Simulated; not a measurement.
# SbS4Cu3, PBE: a self-consistent calculation at fixed positions

Program: an electronic-structure code (development build), plane waves with its own PAW datasets. The cell matches entry 1538022 of the Crystallography Open Database, at 0.979 times its volume per atom.

## Input

Lengths are in Å, energies in eV and positions fractional. Keys for the starting density, mixing and convergence are left out.

```yaml
crystal:
  lattice:
    - [0.0, 5.341083, 0.0]
    - [5.341083, 0.0, 0.0]
    - [2.670542, 2.670542, -5.341083]
  atoms:
    - { symbol: Sb, position: [0.0, 0.0, 0.0] }
    - { symbol: S, position: [0.375, 0.375, 0.75] }
    - { symbol: S, position: [0.625, 0.125, 0.25] }
    - { symbol: S, position: [0.875, 0.875, 0.75] }
    - { symbol: S, position: [0.125, 0.625, 0.25] }
    - { symbol: Cu, position: [0.75, 0.25, 0.5] }
    - { symbol: Cu, position: [0.25, 0.75, 0.5] }
    - { symbol: Cu, position: [0.5, 0.5, 0.0] }
kpoints:
  mp_grid: { grid: [4, 4, 4], shift: [0.0, 0.0, 0.5] }
magnetization:
  spin_polarized: false
scf:
  occupations: { method: fermi_dirac }
  lower_state_search: "off"
hamiltonian:
  pseudopotentials: { kind: paw }
  xc: pbe
basis:
  ecutwfc: 420
```

## Result

- Free energy: -29969.6174 eV per cell, -3746.2022 eV per atom (its zero depends on the PAW datasets)
- Energy extrapolated to zero smearing: -29969.6124 eV per cell
- Valence electrons: 96
- k-points at the start of the run: 11
- Spin: not polarised

Electrons near each atom are the smooth valence density's integral over a sphere (radii in Å: Sb 1.40, S 1.32, Cu 1.40). The spheres may overlap, only waves up to 11 Å⁻¹ are summed, and the values aren't ionic charges.

| Atom | Electrons |
|---|---|
| Sb 1 | 13.46 |
| S 2 | 5.51 |
| S 3 | 5.51 |
| S 4 | 5.51 |
| S 5 | 5.51 |
| Cu 6 | 18.75 |
| Cu 7 | 18.75 |
| Cu 8 | 18.77 |

Long-wave Fourier components of the smooth valence density, as its integral over the cell times exp(-iG·r), in electrons:

| h k l | d, Å | Re | Im |
|---|---|---|---|
| 0 0 1 | 5.341 | -5.09 | 0.00 |
| 0 1 0 | 4.777 | -5.27 | 0.00 |
| 0 1 1 | 4.777 | -5.27 | 0.00 |
| 1 0 0 | 4.777 | -5.27 | 0.00 |
| 1 0 1 | 4.777 | -5.27 | 0.00 |
| 1 1 1 | 3.777 | -5.70 | 0.00 |
| 1 -1 0 | 3.777 | -5.70 | 0.00 |
| 1 1 0 | 3.084 | 53.2 | 11.0 |
| 1 1 2 | 3.084 | 53.2 | -11.0 |
| 1 -1 1 | 3.084 | 53.2 | 11.0 |
| 1 -1 -1 | 3.084 | 53.2 | -11.0 |
| 0 1 2 | 2.963 | -5.90 | 0.00 |
| 1 0 2 | 2.963 | -5.90 | 0.00 |
| 0 1 -1 | 2.963 | -5.90 | 0.00 |

This state isn't known to be the ground state.
